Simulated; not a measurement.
# Cl12Hf2Fe2, PBE: a self-consistent calculation at fixed positions

Program: an electronic-structure code (development build), plane waves with its own PAW datasets. The cell is disordered. It was generated, and needn't be a real material.

## Input

Lengths are in Å, energies in eV and positions fractional. Keys for the starting density, mixing and convergence are left out.

```yaml
crystal:
  lattice:
    - [6.942025, -1.019684, -1.82899]
    - [-1.033231, 8.032509, -0.937083]
    - [-0.262395, 0.042706, 7.616984]
  atoms:
    - { symbol: Cl, position: [0.024208, 0.666153, 0.913153] }
    - { symbol: Cl, position: [0.974689, 0.906941, 0.345051] }
    - { symbol: Cl, position: [0.409618, 0.59662, 0.000385] }
    - { symbol: Cl, position: [0.595255, 0.691348, 0.481155] }
    - { symbol: Cl, position: [0.354555, 0.432218, 0.588516] }
    - { symbol: Cl, position: [0.196781, 0.630327, 0.274972] }
    - { symbol: Cl, position: [0.907322, 0.547135, 0.501095] }
    - { symbol: Cl, position: [0.752638, 0.834327, 0.975803] }
    - { symbol: Cl, position: [0.622884, 0.198058, 0.99115] }
    - { symbol: Cl, position: [0.785365, 0.543997, 0.122704] }
    - { symbol: Cl, position: [0.724762, 0.370913, 0.724198] }
    - { symbol: Cl, position: [0.881447, 0.219096, 0.343504] }
    - { symbol: Hf, position: [0.229898, 0.243879, 0.141664] }
    - { symbol: Hf, position: [0.324907, 0.853109, 0.697225] }
    - { symbol: Fe, position: [0.500405, 0.940413, 0.233454] }
    - { symbol: Fe, position: [0.910729, 0.008594, 0.704444] }
kpoints:
  mp_grid: { grid: [3, 3, 3], shift: [0.5, 0.5, 0.5] }
magnetization:
  spin_polarized: false
scf:
  occupations: { method: fermi_dirac }
  lower_state_search: "off"
hamiltonian:
  pseudopotentials: { kind: paw }
  xc: pbe
basis:
  ecutwfc: 420
```

## Result

- Free energy: -53343.4330 eV per cell, -3333.9646 eV per atom (its zero depends on the PAW datasets)
- Energy extrapolated to zero smearing: -53342.8949 eV per cell
- Valence electrons: 168
- k-points at the start of the run: 14
- Spin: not polarised

Electrons near each atom are the smooth valence density's integral over a sphere (radii in Å: Cl 1.28, Hf 1.40, Fe 1.40). The spheres may overlap, only waves up to 11 Å⁻¹ are summed, and the values aren't ionic charges.

| Atom | Electrons |
|---|---|
| Cl 1 | 6.03 |
| Cl 2 | 6.05 |
| Cl 3 | 6.05 |
| Cl 4 | 6.04 |
| Cl 5 | 6.05 |
| Cl 6 | 6.05 |
| Cl 7 | 5.99 |
| Cl 8 | 6.06 |
| Cl 9 | 6.02 |
| Cl 10 | 6.02 |
| Cl 11 | 6.00 |
| Cl 12 | 6.05 |
| Hf 13 | 23.27 |
| Hf 14 | 23.25 |
| Fe 15 | 14.70 |
| Fe 16 | 14.70 |

Long-wave Fourier components of the smooth valence density, as its integral over the cell times exp(-iG·r), in electrons:

| h k l | d, Å | Re | Im |
|---|---|---|---|
| 0 1 0 | 7.798 | 18.7 | 12.6 |
| 0 0 1 | 7.180 | 6.22 | -3.98 |
| 1 0 0 | 6.683 | -3.93 | -16.5 |
| 1 -1 0 | 5.941 | -2.85 | 8.57 |
| 1 0 -1 | 5.931 | 0.76 | -8.44 |
| 0 1 -1 | 5.843 | 19.4 | -22.5 |
| 1 -1 -1 | 4.943 | 2.00 | 8.98 |
| 0 1 1 | 4.857 | -24.0 | -6.40 |
| 1 1 -1 | 4.525 | -23.4 | -33.4 |
| 1 1 0 | 4.502 | -3.89 | -12.5 |
| 1 -1 1 | 4.282 | 17.2 | -15.2 |
| 1 0 1 | 4.258 | -11.0 | -0.58 |
| 0 2 0 | 3.899 | -5.17 | 15.5 |
| 1 -2 0 | 3.859 | -6.94 | 42.7 |

This state isn't known to be the ground state.
